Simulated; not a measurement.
# Ag3Er3Ge3, PBE: a self-consistent calculation at fixed positions

Program: an electronic-structure code (development build), plane waves with its own PAW datasets. The cell is a slab in vacuum. It was generated, and needn't be a real material.

## Input

Lengths are in Å, energies in eV and positions fractional. Keys for the starting density, mixing and convergence are left out.

```yaml
crystal:
  lattice:
    - [4.078783, 0.0, 0.0]
    - [-0.086928, -6.895323, 0.0]
    - [0.0, 0.0, 21.51627695]
  atoms:
    - { symbol: Ag, position: [0.509561, 0.430805, 0.41931984] }
    - { symbol: Ag, position: [0.494272, 0.945869, 0.5100038] }
    - { symbol: Ag, position: [0.999859, 0.435078, 0.60382384] }
    - { symbol: Er, position: [0.002419, 0.640433, 0.48612901] }
    - { symbol: Er, position: [0.995831, 0.143422, 0.4389645] }
    - { symbol: Er, position: [0.018218, 0.021536, 0.60367692] }
    - { symbol: Ge, position: [0.494406, 0.810884, 0.39504976] }
    - { symbol: Ge, position: [0.504454, 0.312641, 0.53481084] }
    - { symbol: Ge, position: [0.509782, 0.671396, 0.60495024] }
kpoints:
  mp_grid: { grid: [5, 3, 1], shift: [0.5, 0.0, 0.0] }
magnetization:
  spin_polarized: false
scf:
  occupations: { method: fermi_dirac }
  lower_state_search: "off"
hamiltonian:
  pseudopotentials: { kind: paw }
  xc: pbe
efield:
  axis: 3
  dipole_correction: true
basis:
  ecutwfc: 420
```

## Result

- Free energy: -71914.7152 eV per cell, -7990.5239 eV per atom (its zero depends on the PAW datasets)
- Energy extrapolated to zero smearing: -71913.8688 eV per cell
- Valence electrons: 165
- k-points at the start of the run: 8
- Spin: not polarised

Electrons near each atom are the smooth valence density's integral over a sphere (radii in Å: Ag 1.40, Er 1.40, Ge 1.40). The spheres may overlap, only waves up to 11 Å⁻¹ are summed, and the values aren't ionic charges.

| Atom | Electrons |
|---|---|
| Ag 1 | 18.24 |
| Ag 2 | 18.39 |
| Ag 3 | 18.24 |
| Er 4 | 20.12 |
| Er 5 | 20.09 |
| Er 6 | 20.05 |
| Ge 7 | 12.76 |
| Ge 8 | 13.04 |
| Ge 9 | 12.85 |

Long-wave Fourier components of the smooth valence density, as its integral over the cell times exp(-iG·r), in electrons:

| h k l | d, Å | Re | Im |
|---|---|---|---|
| 0 0 1 | 21.516 | -145 | 9.61 |
| 0 0 2 | 10.758 | 93.2 | -12.2 |
| 0 0 3 | 7.172 | -31.7 | 5.11 |
| 0 1 0 | 6.895 | -2.32 | 0.21 |
| 0 1 1 | 6.566 | 1.83 | 0.04 |
| 0 1 -1 | 6.566 | 1.11 | 0.98 |
| 0 1 2 | 5.805 | 0.90 | -1.61 |
| 0 1 -2 | 5.805 | 0.56 | -1.84 |
| 0 0 4 | 5.379 | -16.7 | 8.45 |
| 0 1 3 | 4.971 | -5.12 | 2.57 |
| 0 1 -3 | 4.971 | -1.69 | 0.17 |
| 0 0 5 | 4.303 | 38.0 | -21.5 |
| 0 1 4 | 4.241 | 9.01 | -0.57 |
| 0 1 -4 | 4.241 | 2.17 | 5.12 |

This state isn't known to be the ground state.
